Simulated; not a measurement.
# Ni2F4, r2SCAN: a self-consistent calculation at fixed positions

Program: an electronic-structure code (development build), plane waves with its own PAW datasets. The cell matches entry 9009077 of the Crystallography Open Database, at 1.000 times its volume per atom.

## Input

Lengths are in Å, energies in eV and positions fractional. Keys for the starting density, mixing and convergence are left out.

```yaml
crystal:
  lattice:
    - [4.64980056, 0.0, 0.0]
    - [0.0, 4.64980056, 0.0]
    - [0.0, 0.0, 3.08306993]
  atoms:
    - { symbol: Ni, position: [0.0, 0.0, 0.0], spin: 2.0 }
    - { symbol: Ni, position: [0.5, 0.5, 0.5], spin: -2.0 }
    - { symbol: F, position: [0.302, 0.302, 0.0] }
    - { symbol: F, position: [0.198, 0.802, 0.5] }
    - { symbol: F, position: [0.698, 0.698, 0.0] }
    - { symbol: F, position: [0.802, 0.198, 0.5] }
kpoints:
  mp_grid: { grid: [4, 4, 6], shift: [0.5, 0.5, 0.5] }
magnetization:
  spin_polarized: true
scf:
  occupations: { method: gaussian, width: 0.0445 }
hamiltonian:
  pseudopotentials: { kind: paw }
  xc: r2scan
basis:
  ecutwfc: 500
```

## Result

- Free energy: -14931.5343 eV per cell, -2488.5891 eV per atom (its zero depends on the PAW datasets)
- Energy extrapolated to zero smearing: -14931.5343 eV per cell
- Valence electrons: 64
- k-points at the start of the run: 18
- Spin: collinear
- Total spin moment of the cell: about 0.0 μB

Electrons near each atom are the smooth valence density's integral over a sphere (radii in Å: Ni 1.38, F 0.96). The spheres may overlap, only waves up to 11 Å⁻¹ are summed, and the values aren't ionic charges. The spin moments are the program's own, from other spheres that don't overlap.

| Atom | Electrons | Spin moment, μB |
|---|---|---|
| Ni 1 | 17.56 | 1.70 |
| Ni 2 | 17.56 | -1.70 |
| F 3 | 6.76 | -0.04 |
| F 4 | 6.76 | 0.04 |
| F 5 | 6.76 | -0.04 |
| F 6 | 6.76 | 0.04 |

Long-wave Fourier components of the smooth valence density, as its integral over the cell times exp(-iG·r), in electrons:

| h k l | d, Å | Re | Im |
|---|---|---|---|
| 1 1 0 | 3.288 | 30.1 | 0.00 |
| 1 -1 0 | 3.288 | 30.1 | 0.00 |
| 0 1 1 | 2.570 | 18.4 | 0.00 |
| 0 1 -1 | 2.570 | 18.4 | 0.00 |
| 1 0 1 | 2.570 | 18.4 | 0.00 |
| 1 0 -1 | 2.570 | 18.4 | 0.00 |
| 0 2 0 | 2.325 | 8.80 | 0.00 |
| 2 0 0 | 2.325 | 8.80 | 0.00 |
| 1 1 1 | 2.249 | -16.1 | 0.00 |
| 1 1 -1 | 2.249 | -16.1 | 0.00 |
| 1 -1 1 | 2.249 | 16.1 | 0.00 |
| 1 -1 -1 | 2.249 | 16.1 | 0.00 |
| 1 2 0 | 2.079 | 9.60 | 0.00 |
| 1 -2 0 | 2.079 | -9.60 | 0.00 |

This state isn't known to be the ground state.
